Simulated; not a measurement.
# P2Tm, r2SCAN: a self-consistent calculation at fixed positions

Program: an electronic-structure code (development build), plane waves with its own PAW datasets. The cell is a known structure type with other elements put in, at an estimated volume. It was generated, and needn't be a real material.

## Input

Lengths are in Å, energies in eV and positions fractional. Keys for the starting density, mixing and convergence are left out.

```yaml
crystal:
  lattice:
    - [0.0, 3.450619, 0.0]
    - [3.450619, 0.0, 0.0]
    - [1.725309, 1.725309, -4.257149]
  atoms:
    - { symbol: P, position: [0.3333, 0.3333, 0.3334] }
    - { symbol: P, position: [0.6667, 0.6667, 0.6666] }
    - { symbol: Tm, position: [0.0, 0.0, 0.0] }
kpoints:
  mp_grid: { grid: [6, 6, 4], shift: [0.0, 0.0, 0.0] }
magnetization:
  spin_polarized: false
scf:
  occupations: { method: fermi_dirac }
  lower_state_search: standard
hamiltonian:
  pseudopotentials: { kind: paw }
  xc: r2scan
basis:
  ecutwfc: 500
```

## Result

- Free energy: -14441.6898 eV per cell, -4813.8966 eV per atom (its zero depends on the PAW datasets)
- Energy extrapolated to zero smearing: -14441.5512 eV per cell
- Valence electrons: 33
- k-points at the start of the run: 47
- Spin: not polarised

Electrons near each atom are the smooth valence density's integral over a sphere (radii in Å: P 1.39, Tm 1.40). The spheres may overlap, only waves up to 11 Å⁻¹ are summed, and the values aren't ionic charges.

| Atom | Electrons |
|---|---|
| P 1 | 4.46 |
| P 2 | 4.46 |
| Tm 3 | 21.06 |

Long-wave Fourier components of the smooth valence density, as its integral over the cell times exp(-iG·r), in electrons:

| h k l | d, Å | Re | Im |
|---|---|---|---|
| 0 0 1 | 4.257 | 15.6 | 0.00 |
| 0 1 0 | 3.198 | 14.3 | 0.00 |
| 1 0 0 | 3.198 | 14.3 | 0.00 |
| 0 1 1 | 3.198 | 14.3 | 0.00 |
| 1 0 1 | 3.198 | 14.3 | 0.00 |
| 1 1 1 | 2.440 | 15.6 | 0.00 |
| 1 -1 0 | 2.440 | 15.6 | 0.00 |
| 0 1 2 | 2.192 | 13.7 | 0.00 |
| 0 1 -1 | 2.192 | 13.7 | 0.00 |
| 1 0 2 | 2.192 | 13.7 | 0.00 |
| 1 0 -1 | 2.192 | 13.7 | 0.00 |
| 0 0 2 | 2.129 | 11.6 | 0.00 |
| 1 1 0 | 2.117 | 11.8 | 0.00 |
| 1 1 2 | 2.117 | 11.8 | 0.00 |

This state isn't known to be the ground state.
